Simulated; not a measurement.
# Te, PBE: a self-consistent calculation at fixed positions

Program: an electronic-structure code (development build), plane waves with its own PAW datasets. The system is an isolated atom, molecule or cluster in a periodic box.

## Input

Lengths are in Å, energies in eV and positions fractional. Keys for the starting density, mixing and convergence are left out.

```yaml
crystal:
  lattice:
    - [10.648509, 0.0, 0.0]
    - [0.0, 10.592308, 0.0]
    - [0.0, 0.0, 8.526039]
  atoms:
    - { symbol: Te, position: [0.72215, 0.429543, 0.432255] }
kpoints:
  mp_grid: { grid: [1, 1, 1], shift: [0.0, 0.0, 0.0] }
magnetization:
  spin_polarized: false
scf:
  occupations: { method: methfessel_paxton, width: 0.1158 }
  lower_state_search: "off"
hamiltonian:
  pseudopotentials: { kind: paw }
  xc: pbe
basis:
  ecutwfc: 420
```

## Result

- Free energy: -6976.9080 eV per cell, -6976.9080 eV per atom (its zero depends on the PAW datasets)
- Energy extrapolated to zero smearing: -6976.8864 eV per cell
- Valence electrons: 16
- k-points at the start of the run: 1
- Spin: not polarised

Electrons near each atom are the smooth valence density's integral over a sphere (radii in Å: Te 1.40). The spheres may overlap, only waves up to 11 Å⁻¹ are summed, and the values aren't ionic charges.

| Atom | Electrons |
|---|---|
| Te 1 | 13.81 |

Long-wave Fourier components of the smooth valence density, as its integral over the cell times exp(-iG·r), in electrons:

| h k l | d, Å | Re | Im |
|---|---|---|---|
| 1 0 0 | 10.649 | -2.64 | 14.9 |
| 0 1 0 | 10.592 | -13.7 | -6.49 |
| 0 0 1 | 8.526 | -13.4 | -6.09 |
| 1 1 0 | 7.510 | 8.34 | -11.7 |
| 1 -1 0 | 7.510 | -3.81 | -13.9 |
| 1 0 1 | 6.655 | 7.92 | -11.6 |
| 1 0 -1 | 6.655 | -3.48 | -13.6 |
| 0 1 1 | 6.642 | 9.05 | 10.7 |
| 0 1 -1 | 6.642 | 14.0 | 0.24 |
| 1 1 1 | 5.635 | -11.5 | 6.72 |
| 1 1 -1 | 5.635 | -2.55 | 13.1 |
| 1 -1 1 | 5.635 | -2.10 | 13.2 |
| 1 -1 -1 | 5.635 | 8.54 | 10.3 |
| 2 0 0 | 5.324 | -12.3 | -4.49 |

This state isn't known to be the ground state.
